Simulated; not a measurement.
# Co2TaGa, PBE0: a self-consistent calculation at fixed positions

Program: an electronic-structure code (development build), plane waves with its own PAW datasets. The cell matches entry 1524886 of the Crystallography Open Database, at 1.028 times its volume per atom.

## Input

Lengths are in Å, energies in eV and positions fractional. Keys for the starting density, mixing and convergence are left out.

```yaml
crystal:
  lattice:
    - [0.0, 2.989264, 2.989264]
    - [2.989264, 0.0, 2.989264]
    - [2.989264, 2.989264, 0.0]
  atoms:
    - { symbol: Co, position: [0.25, 0.25, 0.25], spin: 3.0 }
    - { symbol: Co, position: [0.75, 0.75, 0.75], spin: 3.0 }
    - { symbol: Ta, position: [0.5, 0.5, 0.5] }
    - { symbol: Ga, position: [0.0, 0.0, 0.0] }
kpoints:
  mp_grid: { grid: [5, 5, 5], shift: [0, 0, 0] }
magnetization:
  spin_polarized: true
scf:
  occupations: { method: fermi_dirac }
hamiltonian:
  pseudopotentials: { kind: paw }
  xc: pbe0
basis:
  ecutwfc: 420
```

## Result

- Free energy: -23964.0938 eV per cell, -5991.0235 eV per atom (its zero depends on the PAW datasets)
- Energy extrapolated to zero smearing: -23964.0899 eV per cell
- Valence electrons: 60
- k-points at the start of the run: 10
- Spin: collinear
- Total spin moment of the cell: about 2.0 μB

Electrons near each atom are the smooth valence density's integral over a sphere (radii in Å: Co 1.39, Ta 1.40, Ga 1.40). The spheres may overlap, only waves up to 11 Å⁻¹ are summed, and the values aren't ionic charges. The spin moments are the program's own, from other spheres that don't overlap.

| Atom | Electrons | Spin moment, μB |
|---|---|---|
| Co 1 | 17.09 | 1.40 |
| Co 2 | 17.09 | 1.40 |
| Ta 3 | 11.31 | -0.29 |
| Ga 4 | 12.52 | -0.02 |

Long-wave Fourier components of the smooth valence density, as the integral over the cell of the density times exp(-iG·r), in electrons:

| h k l | d, Å | Re | Im |
|---|---|---|---|
| 0 0 1 | 3.452 | 2.23 | 0.00 |
| 0 1 0 | 3.452 | 2.23 | 0.00 |
| 1 0 0 | 3.452 | 2.23 | 0.00 |
| 1 1 1 | 3.452 | 2.23 | 0.00 |
| 0 1 1 | 2.989 | -9.71 | 0.00 |
| 1 0 1 | 2.989 | -9.71 | 0.00 |
| 1 1 0 | 2.989 | -9.71 | 0.00 |
| 0 1 -1 | 2.114 | 31.0 | 0.00 |
| 1 0 -1 | 2.114 | 31.0 | 0.00 |
| 1 1 2 | 2.114 | 31.0 | 0.00 |
| 1 2 1 | 2.114 | 31.0 | 0.00 |
| 1 -1 0 | 2.114 | 31.0 | 0.00 |
| 2 1 1 | 2.114 | 31.0 | 0.00 |
| 0 1 2 | 1.803 | 3.69 | 0.00 |

This state isn't known to be the ground state.
